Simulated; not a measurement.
# Pt4Hg2Br4, a composed functional: a self-consistent calculation at fixed positions

Program: an electronic-structure code (development build), plane waves with its own PAW datasets. The cell is a known structure type with other elements put in, then strained and with its atoms displaced. It was generated, and needn't be a real material.

## Input

Lengths are in Å, energies in eV and positions fractional. Keys for the starting density, mixing and convergence are left out.

```yaml
crystal:
  lattice:
    - [4.167105, 0.012979, -0.025388]
    - [0.025721, 8.166884, -0.010176]
    - [-2.038109, -0.01422, 6.414844]
  atoms:
    - { symbol: Pt, position: [0.568891, 0.142051, 0.361356] }
    - { symbol: Pt, position: [0.337991, 0.642865, 0.061928] }
    - { symbol: Pt, position: [0.384603, 0.851621, 0.571341] }
    - { symbol: Pt, position: [0.592584, 0.339015, 0.899796] }
    - { symbol: Hg, position: [0.970521, 0.970642, 0.002221] }
    - { symbol: Hg, position: [0.997776, 0.490709, 0.515576] }
    - { symbol: Br, position: [0.204924, 0.396385, 0.258651] }
    - { symbol: Br, position: [0.805743, 0.835702, 0.271643] }
    - { symbol: Br, position: [0.85313, 0.628233, 0.817268] }
    - { symbol: Br, position: [0.180346, 0.126395, 0.75615] }
kpoints:
  mp_grid: { grid: [5, 3, 3], shift: [0.5, 0.5, 0.5] }
magnetization:
  spin_polarized: false
scf:
  occupations: { method: fermi_dirac }
  lower_state_search: "off"
hamiltonian:
  pseudopotentials: { kind: paw }
  xc: { exchange: { slater: 0.68, b88: 0.32 }, correlation: lda }
basis:
  ecutwfc: 420
```

## Result

- Free energy: -87769.8984 eV per cell, -8776.9898 eV per atom (its zero depends on the PAW datasets)
- Energy extrapolated to zero smearing: -87769.8280 eV per cell
- Valence electrons: 140
- k-points at the start of the run: 23
- Spin: not polarised

Electrons near each atom are the smooth valence density's integral over a sphere (radii in Å: Pt 1.40, Hg 1.40, Br 1.40). The spheres may overlap, only waves up to 11 Å⁻¹ are summed, and the values aren't ionic charges.

| Atom | Electrons |
|---|---|
| Pt 1 | 16.74 |
| Pt 2 | 17.18 |
| Pt 3 | 16.76 |
| Pt 4 | 16.82 |
| Hg 5 | 18.68 |
| Hg 6 | 18.71 |
| Br 7 | 6.33 |
| Br 8 | 6.24 |
| Br 9 | 6.48 |
| Br 10 | 6.18 |

Long-wave Fourier components of the smooth valence density, as its integral over the cell times exp(-iG·r), in electrons:

| h k l | d, Å | Re | Im |
|---|---|---|---|
| 0 1 0 | 8.167 | -0.75 | 3.17 |
| 0 0 1 | 6.402 | 4.54 | -0.87 |
| 0 1 -1 | 5.045 | 2.94 | 6.69 |
| 0 1 1 | 5.033 | 1.78 | -2.36 |
| 0 2 0 | 4.083 | 12.3 | 5.32 |
| 1 0 0 | 3.964 | -3.91 | -5.00 |
| 1 0 -1 | 3.961 | 1.85 | -0.49 |
| 1 1 -1 | 3.574 | 26.8 | 10.5 |
| 1 1 0 | 3.573 | 11.0 | 11.7 |
| 1 -1 0 | 3.559 | -19.2 | -3.79 |
| 1 -1 -1 | 3.555 | 27.2 | -2.62 |
| 0 2 -1 | 3.447 | 9.77 | -3.75 |
| 0 2 1 | 3.439 | -15.0 | -3.70 |
| 0 0 2 | 3.201 | 31.7 | 6.01 |

This state isn't known to be the ground state.
